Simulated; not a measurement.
# FeSiCo2, a composed functional: a self-consistent calculation at fixed positions

Program: an electronic-structure code (development build), plane waves with its own PAW datasets. The cell is a known structure type with other elements put in, at an estimated volume. It was generated, and needn't be a real material.

## Input

Lengths are in Å, energies in eV and positions fractional. Keys for the starting density, mixing and convergence are left out.

```yaml
crystal:
  lattice:
    - [0.0, 2.672208, 2.672208]
    - [2.672208, 0.0, 2.672208]
    - [2.672208, 2.672208, 0.0]
  atoms:
    - { symbol: Fe, position: [0.0, 0.0, 0.0] }
    - { symbol: Si, position: [0.5, 0.5, 0.5] }
    - { symbol: Co, position: [0.25, 0.25, 0.25] }
    - { symbol: Co, position: [0.75, 0.75, 0.75] }
kpoints:
  mp_grid: { grid: [4, 4, 4], shift: [0, 0, 0] }
magnetization:
  spin_polarized: false
scf:
  occupations: { method: gaussian, width: 0.0751 }
hamiltonian:
  pseudopotentials: { kind: paw }
  xc: { preset: r2scan0, exx: 0.147 }
basis:
  ecutwfc: 500
```

## Result

The hybrid ran on the mesh above. Its free energy and density were then corrected to a 6×6×6 mesh, by adding the change that an r2SCAN run showed between the two meshes.

- Free energy: -15380.2042 eV per cell, -3845.0510 eV per atom (its zero depends on the PAW datasets)
- Valence electrons: 54
- k-points at the start of the run: 8
- Spin: not polarised

Electrons near each atom are the smooth valence density's integral over a sphere (radii in Å: Fe 1.40, Si 1.40, Co 1.39). The spheres may overlap, only waves up to 11 Å⁻¹ are summed, and the values aren't ionic charges.

| Atom | Electrons |
|---|---|
| Fe 1 | 16.54 |
| Si 2 | 4.21 |
| Co 3 | 17.78 |
| Co 4 | 17.78 |

Long-wave Fourier components of the smooth valence density, as its integral over the cell times exp(-iG·r), in electrons:

| h k l | d, Å | Re | Im |
|---|---|---|---|
| 0 0 1 | 3.086 | 10.5 | 0.00 |
| 0 1 0 | 3.086 | 10.5 | 0.00 |
| 1 0 0 | 3.086 | 10.5 | 0.00 |
| 1 1 1 | 3.086 | 10.5 | 0.00 |
| 0 1 1 | 2.672 | -12.4 | 0.00 |
| 1 0 1 | 2.672 | -12.4 | 0.00 |
| 1 1 0 | 2.672 | -12.4 | 0.00 |
| 0 1 -1 | 1.889 | 26.0 | 0.00 |
| 1 0 -1 | 1.889 | 26.0 | 0.00 |
| 1 1 2 | 1.889 | 26.0 | 0.00 |
| 1 -1 0 | 1.889 | 26.0 | 0.00 |
| 1 2 1 | 1.889 | 26.0 | 0.00 |
| 2 1 1 | 1.889 | 26.0 | 0.00 |
| 0 1 2 | 1.611 | 6.78 | 0.00 |

This state isn't known to be the ground state.
